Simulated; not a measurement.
# W2Al2B2, r2SCAN: a self-consistent calculation at fixed positions

Program: an electronic-structure code (development build), plane waves with its own PAW datasets. The cell is strained, with displaced atoms. It was generated, and needn't be a real material.

## Input

Lengths are in Å, energies in eV and positions fractional. Keys for the starting density, mixing and convergence are left out.

```yaml
crystal:
  lattice:
    - [3.15142, -0.007121, -0.00076]
    - [1.591175, -6.834224, -0.01805]
    - [0.000737, -0.007883, -3.057099]
  atoms:
    - { symbol: W, position: [0.91011, 0.177214, 0.757925] }
    - { symbol: W, position: [0.098716, 0.816633, 0.264823] }
    - { symbol: Al, position: [0.27735, 0.408908, 0.240636] }
    - { symbol: Al, position: [0.677366, 0.601716, 0.739085] }
    - { symbol: B, position: [0.463134, 0.084956, 0.243367] }
    - { symbol: B, position: [0.524059, 0.927334, 0.742382] }
kpoints:
  mp_grid: { grid: [6, 3, 6], shift: [0.0, 0.0, 0.0] }
magnetization:
  spin_polarized: false
scf:
  occupations: { method: tetrahedron }
  lower_state_search: "off"
hamiltonian:
  pseudopotentials: { kind: paw }
  xc: r2scan
basis:
  ecutwfc: 500
```

## Result

- Free energy: -22190.1101 eV per cell, -3698.3517 eV per atom (its zero depends on the PAW datasets)
- Valence electrons: 40
- k-points at the start of the run: 56
- Spin: not polarised

Electrons near each atom are the smooth valence density's integral over a sphere (radii in Å: W 1.40, Al 1.40, B 1.15). The spheres may overlap, only waves up to 11 Å⁻¹ are summed, and the values aren't ionic charges.

| Atom | Electrons |
|---|---|
| W 1 | 12.97 |
| W 2 | 12.95 |
| Al 3 | 2.76 |
| Al 4 | 2.85 |
| B 5 | 3.42 |
| B 6 | 3.43 |

Long-wave Fourier components of the smooth valence density, as its integral over the cell times exp(-iG·r), in electrons:

| h k l | d, Å | Re | Im |
|---|---|---|---|
| 0 1 0 | 6.830 | 11.2 | 0.16 |
| 0 2 0 | 3.415 | -8.47 | -0.62 |
| 1 1 0 | 3.074 | 9.98 | -0.17 |
| 1 0 0 | 3.068 | 9.40 | -0.54 |
| 0 0 1 | 3.057 | -0.35 | 0.02 |
| 0 1 1 | 2.796 | 10.5 | -0.68 |
| 0 1 -1 | 2.785 | -10.7 | -1.31 |
| 1 2 0 | 2.597 | -2.41 | 0.08 |
| 1 -1 0 | 2.586 | -3.22 | 0.04 |
| 0 2 1 | 2.284 | 6.42 | -0.21 |
| 0 3 0 | 2.277 | -9.36 | -0.57 |
| 0 2 -1 | 2.272 | -6.05 | -1.00 |
| 1 1 1 | 2.169 | 4.85 | -0.36 |
| 1 0 -1 | 2.166 | 5.08 | 0.21 |

This state isn't known to be the ground state.
